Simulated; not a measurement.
# Au4Pd4Pb2, r2SCAN: a self-consistent calculation at fixed positions

Program: an electronic-structure code (development build), plane waves with its own PAW datasets. The cell is a slab in vacuum. It was generated, and needn't be a real material.

## Input

Lengths are in Å, energies in eV and positions fractional. Keys for the starting density, mixing and convergence are left out.

```yaml
crystal:
  lattice:
    - [8.572619, 0.0, 0.0]
    - [0.128796, -7.222322, 0.0]
    - [0.0, 0.0, 19.5268584]
  atoms:
    - { symbol: Au, position: [0.857968, 0.160798, 0.52601266] }
    - { symbol: Au, position: [0.19678, 0.288962, 0.44657186] }
    - { symbol: Au, position: [0.378934, 0.891196, 0.43889926] }
    - { symbol: Au, position: [0.957498, 0.693357, 0.51618909] }
    - { symbol: Pd, position: [0.891912, 0.393058, 0.43529788] }
    - { symbol: Pd, position: [0.473544, 0.153642, 0.49840461] }
    - { symbol: Pd, position: [0.253809, 0.578664, 0.52438684] }
    - { symbol: Pd, position: [0.662448, 0.86276, 0.44634221] }
    - { symbol: Pb, position: [0.185615, 0.962959, 0.56470212] }
    - { symbol: Pb, position: [0.568231, 0.535435, 0.46027185] }
kpoints:
  mp_grid: { grid: [2, 3, 1], shift: [0.5, 0.0, 0.0] }
magnetization:
  spin_polarized: false
scf:
  occupations: { method: fermi_dirac, width: 0.011 }
  lower_state_search: "off"
hamiltonian:
  pseudopotentials: { kind: paw }
  xc: r2scan
efield:
  axis: 3
  dipole_correction: true
basis:
  ecutwfc: 500
```

## Result

- Free energy: -104429.8172 eV per cell, -10442.9817 eV per atom (its zero depends on the PAW datasets)
- Energy extrapolated to zero smearing: -104429.8172 eV per cell
- Valence electrons: 176
- k-points at the start of the run: 3
- Spin: not polarised

Electrons near each atom are the smooth valence density's integral over a sphere (radii in Å: Au 1.40, Pd 1.40, Pb 1.40). The spheres may overlap, only waves up to 11 Å⁻¹ are summed, and the values aren't ionic charges.

| Atom | Electrons |
|---|---|
| Au 1 | 17.74 |
| Au 2 | 17.76 |
| Au 3 | 17.98 |
| Au 4 | 17.74 |
| Pd 5 | 17.18 |
| Pd 6 | 17.24 |
| Pd 7 | 17.15 |
| Pd 8 | 17.28 |
| Pb 9 | 11.86 |
| Pb 10 | 11.97 |

Long-wave Fourier components of the smooth valence density, as its integral over the cell times exp(-iG·r), in electrons:

| h k l | d, Å | Re | Im |
|---|---|---|---|
| 0 0 1 | 19.527 | -167 | -16.6 |
| 0 0 2 | 9.763 | 141 | 29.5 |
| 1 0 0 | 8.571 | 2.00 | -11.6 |
| 1 0 1 | 7.848 | 2.68 | 19.5 |
| 1 0 -1 | 7.848 | -6.20 | 1.51 |
| 0 1 0 | 7.222 | 5.03 | -2.28 |
| 0 1 1 | 6.774 | -6.50 | 6.20 |
| 0 1 -1 | 6.774 | -1.81 | -1.62 |
| 0 0 3 | 6.509 | -106 | -36.1 |
| 1 0 2 | 6.441 | -6.73 | -24.3 |
| 1 0 -2 | 6.441 | 8.93 | 9.09 |
| 0 1 2 | 5.806 | 6.04 | -9.03 |
| 0 1 -2 | 5.806 | -2.40 | 4.39 |
| 1 1 0 | 5.572 | -18.3 | -10.0 |

This state isn't known to be the ground state.
